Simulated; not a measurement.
# Sr2Si2, r2SCAN: a self-consistent calculation at fixed positions

Program: an electronic-structure code (development build), plane waves with its own PAW datasets. The cell is disordered. It was generated, and needn't be a real material.

## Input

Lengths are in Å, energies in eV and positions fractional. Keys for the starting density, mixing and convergence are left out.

```yaml
crystal:
  lattice:
    - [5.532188, -0.543974, -0.340485]
    - [0.421305, 5.402963, 0.240841]
    - [-0.557518, 1.274722, 3.799068]
  atoms:
    - { symbol: Sr, position: [0.152845, 0.371947, 0.494837] }
    - { symbol: Sr, position: [0.785119, 0.949188, 0.983718] }
    - { symbol: Si, position: [0.704887, 0.543724, 0.645911] }
    - { symbol: Si, position: [0.566996, 0.343344, 0.18989] }
kpoints:
  mp_grid: { grid: [4, 4, 5], shift: [0.5, 0.5, 0.0] }
magnetization:
  spin_polarized: false
scf:
  occupations: { method: fermi_dirac }
  lower_state_search: "off"
hamiltonian:
  pseudopotentials: { kind: paw }
  xc: r2scan
basis:
  ecutwfc: 500
```

## Result

- Free energy: -8388.5306 eV per cell, -2097.1327 eV per atom (its zero depends on the PAW datasets)
- Energy extrapolated to zero smearing: -8388.4942 eV per cell
- Valence electrons: 28
- k-points at the start of the run: 40
- Spin: not polarised

Electrons near each atom are the smooth valence density's integral over a sphere (radii in Å: Sr 1.40, Si 1.40). The spheres may overlap, only waves up to 11 Å⁻¹ are summed, and the values aren't ionic charges.

| Atom | Electrons |
|---|---|
| Sr 1 | 8.14 |
| Sr 2 | 8.18 |
| Si 3 | 3.47 |
| Si 4 | 3.43 |

Long-wave Fourier components of the smooth valence density, as its integral over the cell times exp(-iG·r), in electrons:

| h k l | d, Å | Re | Im |
|---|---|---|---|
| 1 0 0 | 5.417 | 2.47 | 5.15 |
| 0 1 0 | 5.083 | -2.29 | -4.45 |
| 1 1 0 | 3.822 | -4.93 | 5.99 |
| 0 0 1 | 3.695 | -0.54 | 0.14 |
| 0 1 1 | 3.656 | 7.73 | 5.07 |
| 1 -1 0 | 3.600 | 5.02 | 7.39 |
| 1 0 -1 | 3.446 | -0.85 | 7.67 |
| 1 -1 -1 | 3.331 | 1.90 | -1.01 |
| 1 1 1 | 2.798 | 4.72 | 3.73 |
| 1 0 1 | 2.768 | -2.49 | 7.72 |
| 2 0 0 | 2.708 | -5.37 | -2.68 |
| 0 1 -1 | 2.590 | 7.35 | 3.44 |
| 0 2 1 | 2.550 | 3.32 | -0.38 |
| 0 2 0 | 2.542 | 2.90 | 6.27 |

This state isn't known to be the ground state.
